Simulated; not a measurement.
# Fe7Co8, PBE: a self-consistent calculation at fixed positions

Program: an electronic-structure code (development build), plane waves with its own PAW datasets. The system is an isolated atom, molecule or cluster in a periodic box.

## Input

Lengths are in Å, energies in eV and positions fractional. Keys for the starting density, mixing and convergence are left out.

```yaml
crystal:
  lattice:
    - [11.798791, 0.0, 0.0]
    - [0.0, 11.717272, 0.0]
    - [0.0, 0.0, 13.015124]
  atoms:
    - { symbol: Fe, position: [0.681919801, 0.337731763, 0.525365257] }
    - { symbol: Fe, position: [0.45578258, 0.490948574, 0.719750766] }
    - { symbol: Fe, position: [0.658794295, 0.688709252, 0.527722278] }
    - { symbol: Co, position: [0.649964171, 0.507795647, 0.636573597] }
    - { symbol: Fe, position: [0.501250062, 0.500760641, 0.499640262] }
    - { symbol: Co, position: [0.492109644, 0.316011293, 0.606781582] }
    - { symbol: Fe, position: [0.347338778, 0.311290748, 0.469001451] }
    - { symbol: Co, position: [0.690859982, 0.510854587, 0.416371003] }
    - { symbol: Fe, position: [0.54190985, 0.508056523, 0.280249234] }
    - { symbol: Co, position: [0.536893523, 0.325205976, 0.384338595] }
    - { symbol: Co, position: [0.460019621, 0.668234304, 0.618307082] }
    - { symbol: Fe, position: [0.312469723, 0.659958725, 0.475933557] }
    - { symbol: Co, position: [0.309140018, 0.480649095, 0.583205789] }
    - { symbol: Co, position: [0.507278562, 0.675060142, 0.391228606] }
    - { symbol: Co, position: [0.349234508, 0.48770871, 0.362552576] }
kpoints:
  mp_grid: { grid: [1, 1, 1], shift: [0.0, 0.0, 0.0] }
magnetization:
  spin_polarized: false
scf:
  occupations: { method: gaussian, width: 0.1058 }
  lower_state_search: "off"
hamiltonian:
  pseudopotentials: { kind: paw }
  xc: pbe
basis:
  ecutwfc: 420
```

## Result

- Free energy: -72330.6666 eV per cell, -4822.0444 eV per atom (its zero depends on the PAW datasets)
- Energy extrapolated to zero smearing: -72330.4158 eV per cell
- Valence electrons: 248
- k-points at the start of the run: 1
- Spin: not polarised

Electrons near each atom are the smooth valence density's integral over a sphere (radii in Å: Fe 1.40, Co 1.39). The spheres may overlap, only waves up to 11 Å⁻¹ are summed, and the values aren't ionic charges.

| Atom | Electrons |
|---|---|
| Fe 1 | 15.28 |
| Fe 2 | 15.26 |
| Fe 3 | 15.20 |
| Co 4 | 16.23 |
| Fe 5 | 15.65 |
| Co 6 | 16.23 |
| Fe 7 | 15.27 |
| Co 8 | 16.26 |
| Fe 9 | 15.27 |
| Co 10 | 16.22 |
| Co 11 | 16.21 |
| Fe 12 | 15.23 |
| Co 13 | 16.25 |
| Co 14 | 16.25 |
| Co 15 | 16.23 |

Long-wave Fourier components of the smooth valence density, as its integral over the cell times exp(-iG·r), in electrons:

| h k l | d, Å | Re | Im |
|---|---|---|---|
| 0 0 1 | 13.015 | -185 | -0.28 |
| 1 0 0 | 11.799 | -172 | -0.41 |
| 0 1 0 | 11.717 | -171 | -2.22 |
| 1 0 1 | 8.742 | 122 | 0.26 |
| 1 0 -1 | 8.742 | 121 | -0.23 |
| 0 1 1 | 8.708 | 120 | 2.20 |
| 0 1 -1 | 8.708 | 121 | 1.54 |
| 1 1 0 | 8.314 | 118 | 2.73 |
| 1 -1 0 | 8.314 | 116 | -1.79 |
| 1 1 1 | 7.006 | -78.8 | -2.24 |
| 1 1 -1 | 7.006 | -75.7 | -2.20 |
| 1 -1 1 | 7.006 | -78.1 | 1.38 |
| 1 -1 -1 | 7.006 | -73.6 | 2.41 |
| 0 0 2 | 6.508 | 63.9 | 0.45 |

This state isn't known to be the ground state.
